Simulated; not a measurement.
# Be4Ru8, a composed functional: a self-consistent calculation at fixed positions

Program: an electronic-structure code (development build), plane waves with its own PAW datasets. The cell is a known structure type with other elements put in, at an estimated volume. It was generated, and needn't be a real material.

## Input

Lengths are in Å, energies in eV and positions fractional. Keys for the starting density, mixing and convergence are left out.

```yaml
crystal:
  lattice:
    - [6.391046, 0.0, 0.0]
    - [0.0, 5.469831, 0.0]
    - [0.0, 0.0, 3.576428]
  atoms:
    - { symbol: Be, position: [0.1135, 0.2455, 0.25] }
    - { symbol: Be, position: [0.8865, 0.7545, 0.75] }
    - { symbol: Be, position: [0.6135, 0.2545, 0.75] }
    - { symbol: Be, position: [0.3865, 0.7455, 0.25] }
    - { symbol: Ru, position: [0.0736, 0.8585, 0.25] }
    - { symbol: Ru, position: [0.9264, 0.1415, 0.75] }
    - { symbol: Ru, position: [0.5736, 0.6415, 0.75] }
    - { symbol: Ru, position: [0.4264, 0.3585, 0.25] }
    - { symbol: Ru, position: [0.8414, 0.478, 0.25] }
    - { symbol: Ru, position: [0.1586, 0.522, 0.75] }
    - { symbol: Ru, position: [0.3414, 0.022, 0.75] }
    - { symbol: Ru, position: [0.6586, 0.978, 0.25] }
kpoints:
  mp_grid: { grid: [3, 4, 5], shift: [0.0, 0.0, 0.0] }
magnetization:
  spin_polarized: false
scf:
  occupations: { method: fermi_dirac }
  lower_state_search: "off"
hamiltonian:
  pseudopotentials: { kind: paw }
  xc:
    exchange: { pbe: { weight: 1.0, kappa: 1.116, mu: 0.1556 } }
    correlation: { pbe: { weight: 1.0, beta: 0.0889 } }
basis:
  ecutwfc: 420
```

## Result

- Free energy: -46983.3373 eV per cell, -3915.2781 eV per atom (its zero depends on the PAW datasets)
- Energy extrapolated to zero smearing: -46983.1560 eV per cell
- Valence electrons: 136
- k-points at the start of the run: 18
- Spin: not polarised

Electrons near each atom are the smooth valence density's integral over a sphere (radii in Å: Be 1.31, Ru 1.40). The spheres may overlap, only waves up to 11 Å⁻¹ are summed, and the values aren't ionic charges.

| Atom | Electrons |
|---|---|
| Be 1 | 3.59 |
| Be 2 | 3.59 |
| Be 3 | 3.59 |
| Be 4 | 3.59 |
| Ru 5 | 15.89 |
| Ru 6 | 15.89 |
| Ru 7 | 15.89 |
| Ru 8 | 15.89 |
| Ru 9 | 15.59 |
| Ru 10 | 15.59 |
| Ru 11 | 15.59 |
| Ru 12 | 15.59 |

Long-wave Fourier components of the smooth valence density, as its integral over the cell times exp(-iG·r), in electrons:

| h k l | d, Å | Re | Im |
|---|---|---|---|
| 1 1 0 | 4.156 | 1.37 | 0.00 |
| 1 -1 0 | 4.156 | 1.37 | 0.00 |
| 2 0 0 | 3.196 | 8.40 | 0.00 |
| 1 0 1 | 3.121 | 13.7 | 0.00 |
| 1 0 -1 | 3.121 | -13.7 | 0.00 |
| 2 1 0 | 2.759 | 24.4 | 0.00 |
| 2 -1 0 | 2.759 | -24.4 | 0.00 |
| 0 2 0 | 2.735 | 24.5 | 0.00 |
| 1 1 1 | 2.711 | 20.0 | 0.00 |
| 1 1 -1 | 2.711 | -20.0 | 0.00 |
| 1 -1 1 | 2.711 | -20.0 | 0.00 |
| 1 -1 -1 | 2.711 | 20.0 | 0.00 |
| 1 2 0 | 2.514 | 6.67 | 0.00 |
| 1 -2 0 | 2.514 | -6.67 | 0.00 |

This state isn't known to be the ground state.
